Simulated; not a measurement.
# Fe4NPt3Mn, PBEsol: a self-consistent calculation at fixed positions

Program: an electronic-structure code (development build), plane waves with its own PAW datasets. The cell is a stack of two films. It was generated, and needn't be a real material.

## Input

Lengths are in Å, energies in eV and positions fractional. Keys for the starting density, mixing and convergence are left out.

```yaml
crystal:
  lattice:
    - [3.854338, 0.001987, -0.003851]
    - [0.001987, 3.85743, 0.001691]
    - [-0.00851, 0.003736, 8.503263]
  atoms:
    - { symbol: Fe, position: [0.324738, 0.757236, 0.171478] }
    - { symbol: Fe, position: [0.785158, 0.747092, 0.377572] }
    - { symbol: Fe, position: [0.314667, 0.224861, 0.376117] }
    - { symbol: Fe, position: [0.795383, 0.236635, 0.172351] }
    - { symbol: "N", position: [0.05975, 0.491856, 0.063139] }
    - { symbol: Pt, position: [0.840533, 0.439525, 0.599476] }
    - { symbol: Pt, position: [0.337208, 0.42448, 0.833473] }
    - { symbol: Pt, position: [0.827327, 0.937925, 0.842178] }
    - { symbol: Mn, position: [0.338393, 0.922579, 0.599839] }
kpoints:
  mp_grid: { grid: [5, 5, 2], shift: [0.0, 0.0, 0.0] }
magnetization:
  spin_polarized: false
scf:
  occupations: { method: fermi_dirac, width: 0.0693 }
  lower_state_search: "off"
hamiltonian:
  pseudopotentials: { kind: paw }
  xc: pbesol
basis:
  ecutwfc: 420
```

## Result

- Free energy: -59188.5580 eV per cell, -6576.5064 eV per atom (its zero depends on the PAW datasets)
- Energy extrapolated to zero smearing: -59188.4140 eV per cell
- Valence electrons: 138
- k-points at the start of the run: 26
- Spin: not polarised

Electrons near each atom are the smooth valence density's integral over a sphere (radii in Å: Fe 1.40, N 1.02, Pt 1.40, Mn 1.40). The spheres may overlap, only waves up to 11 Å⁻¹ are summed, and the values aren't ionic charges.

| Atom | Electrons |
|---|---|
| Fe 1 | 16.18 |
| Fe 2 | 15.91 |
| Fe 3 | 15.76 |
| Fe 4 | 16.25 |
| N 5 | 4.97 |
| Pt 6 | 17.11 |
| Pt 7 | 16.96 |
| Pt 8 | 16.88 |
| Mn 9 | 14.57 |

Long-wave Fourier components of the smooth valence density, as its integral over the cell times exp(-iG·r), in electrons:

| h k l | d, Å | Re | Im |
|---|---|---|---|
| 0 0 1 | 8.503 | -10.6 | -3.25 |
| 0 0 2 | 4.252 | -15.7 | 1.53 |
| 0 1 0 | 3.857 | -1.59 | -0.34 |
| 1 0 0 | 3.854 | -0.79 | 1.61 |
| 0 1 1 | 3.514 | -1.48 | -3.07 |
| 1 0 -1 | 3.513 | 2.85 | -3.09 |
| 0 1 -1 | 3.512 | -2.41 | 0.79 |
| 1 0 1 | 3.508 | 3.29 | 0.34 |
| 1 0 -2 | 2.858 | 5.43 | 2.76 |
| 0 1 2 | 2.858 | -1.31 | 5.30 |
| 0 1 -2 | 2.856 | -3.66 | -2.96 |
| 1 0 2 | 2.853 | 2.39 | -3.27 |
| 0 0 3 | 2.834 | -20.0 | 4.15 |
| 1 1 0 | 2.728 | -4.82 | -1.52 |

This state isn't known to be the ground state.
